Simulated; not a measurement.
# K2CaC2H6, a composed functional: a self-consistent calculation at fixed positions

Program: an electronic-structure code (development build), plane waves with its own PAW datasets. The cell is a known structure type with other elements put in, then strained and with its atoms displaced. It was generated, and needn't be a real material.

## Input

Lengths are in Å, energies in eV and positions fractional. Keys for the starting density, mixing and convergence are left out.

```yaml
crystal:
  lattice:
    - [5.550809, 0.068595, 0.03748]
    - [-2.716, 4.627949, -0.051705]
    - [-2.713487, 1.477008, 5.847203]
  atoms:
    - { symbol: K, position: [0.199173, 0.789411, 0.608832] }
    - { symbol: K, position: [0.770851, 0.217777, 0.36431] }
    - { symbol: Ca, position: [0.004344, 0.981943, 0.025928] }
    - { symbol: C, position: [0.597891, 0.405901, 0.79058] }
    - { symbol: C, position: [0.42631, 0.591651, 0.225748] }
    - { symbol: H, position: [0.741752, 0.283647, 0.766344] }
    - { symbol: H, position: [0.714773, 0.707659, 0.756477] }
    - { symbol: H, position: [0.339273, 0.274073, 0.766037] }
    - { symbol: H, position: [0.263759, 0.729553, 0.239761] }
    - { symbol: H, position: [0.669879, 0.708545, 0.231064] }
    - { symbol: H, position: [0.293351, 0.295105, 0.254513] }
kpoints:
  mp_grid: { grid: [4, 4, 3], shift: [0.0, 0.0, 0.5] }
magnetization:
  spin_polarized: false
scf:
  occupations: { method: fermi_dirac }
  lower_state_search: "off"
hamiltonian:
  pseudopotentials: { kind: paw }
  xc: { exchange: r2scan, correlation: pbesol }
basis:
  ecutwfc: 500
```

## Result

- Free energy: -5513.0279 eV per cell, -501.1844 eV per atom (its zero depends on the PAW datasets)
- Energy extrapolated to zero smearing: -5512.9753 eV per cell
- Valence electrons: 42
- k-points at the start of the run: 26
- Spin: not polarised

Electrons near each atom are the smooth valence density's integral over a sphere (radii in Å: K 1.40, Ca 1.40, C 1.06, H 0.66). The spheres may overlap, only waves up to 11 Å⁻¹ are summed, and the values aren't ionic charges.

| Atom | Electrons |
|---|---|
| K 1 | 7.86 |
| K 2 | 7.86 |
| Ca 3 | 8.45 |
| C 4 | 3.69 |
| C 5 | 3.68 |
| H 6 | 0.67 |
| H 7 | 0.66 |
| H 8 | 0.75 |
| H 9 | 0.63 |
| H 10 | 0.81 |
| H 11 | 0.68 |

Long-wave Fourier components of the smooth valence density, as its integral over the cell times exp(-iG·r), in electrons:

| h k l | d, Å | Re | Im |
|---|---|---|---|
| 0 0 1 | 5.876 | -0.67 | -2.33 |
| 1 0 0 | 4.657 | 3.24 | 0.51 |
| 1 -1 -1 | 4.534 | 5.78 | 0.44 |
| 0 1 0 | 4.522 | 3.59 | 0.77 |
| 1 0 -1 | 4.222 | 0.14 | 0.87 |
| 1 -1 0 | 4.192 | -0.27 | -2.78 |
| 0 1 1 | 4.096 | 0.17 | -1.02 |
| 1 0 1 | 3.261 | 6.08 | 0.43 |
| 0 1 -1 | 3.226 | 6.04 | 0.78 |
| 1 -1 -2 | 3.189 | 4.82 | 0.97 |
| 0 0 2 | 2.938 | -2.04 | -1.14 |
| 1 -1 1 | 2.850 | 18.6 | -0.32 |
| 1 0 -2 | 2.840 | 19.4 | 1.06 |
| 0 1 2 | 2.792 | 19.2 | -0.22 |

This state isn't known to be the ground state.
